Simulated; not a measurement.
# Pb3Tb, PBE: a self-consistent calculation at fixed positions

Program: an electronic-structure code (development build), plane waves with its own PAW datasets. The cell is strained, with displaced atoms. It was generated, and needn't be a real material.

## Input

Lengths are in Å, energies in eV and positions fractional. Keys for the starting density, mixing and convergence are left out.

```yaml
crystal:
  lattice:
    - [5.005394, -0.061991, 0.145448]
    - [-0.061991, 4.777299, 0.020312]
    - [0.145448, 0.020312, 4.844996]
  atoms:
    - { symbol: Pb, position: [0.990245, 0.489268, 0.50219] }
    - { symbol: Pb, position: [0.451294, 0.901523, 0.501236] }
    - { symbol: Pb, position: [0.535923, 0.514296, 0.008295] }
    - { symbol: Tb, position: [0.934589, 0.945897, 0.983556] }
kpoints:
  mp_grid: { grid: [4, 4, 4], shift: [0.0, 0.5, 0.0] }
magnetization:
  spin_polarized: false
scf:
  occupations: { method: fermi_dirac }
  lower_state_search: "off"
hamiltonian:
  pseudopotentials: { kind: paw }
  xc: pbe
basis:
  ecutwfc: 420
```

## Result

- Free energy: -45658.5518 eV per cell, -11414.6379 eV per atom (its zero depends on the PAW datasets)
- Energy extrapolated to zero smearing: -45658.1338 eV per cell
- Valence electrons: 61
- k-points at the start of the run: 32
- Spin: not polarised

Electrons near each atom are the smooth valence density's integral over a sphere (radii in Å: Pb 1.40, Tb 1.40). The spheres may overlap, only waves up to 11 Å⁻¹ are summed, and the values aren't ionic charges.

| Atom | Electrons |
|---|---|
| Pb 1 | 12.09 |
| Pb 2 | 12.10 |
| Pb 3 | 12.14 |
| Tb 4 | 16.91 |

Long-wave Fourier components of the smooth valence density, as its integral over the cell times exp(-iG·r), in electrons:

| h k l | d, Å | Re | Im |
|---|---|---|---|
| 1 0 0 | 4.997 | 4.01 | 6.01 |
| 0 0 1 | 4.839 | 4.43 | 1.25 |
| 0 1 0 | 4.776 | 1.73 | 11.4 |
| 1 0 1 | 3.584 | 2.53 | 11.1 |
| 1 -1 0 | 3.498 | 4.58 | 2.44 |
| 0 1 1 | 3.415 | 4.56 | 2.31 |
| 1 1 0 | 3.409 | 3.72 | -1.73 |
| 0 1 -1 | 3.383 | 5.42 | -0.93 |
| 1 0 -1 | 3.378 | 3.33 | 7.25 |
| 1 -1 1 | 2.882 | 32.2 | -1.77 |
| 1 1 1 | 2.851 | 25.2 | 12.4 |
| 1 -1 -1 | 2.790 | 31.3 | -2.95 |
| 1 1 -1 | 2.727 | 25.6 | 11.1 |
| 2 0 0 | 2.499 | 23.1 | 8.90 |

This state isn't known to be the ground state.
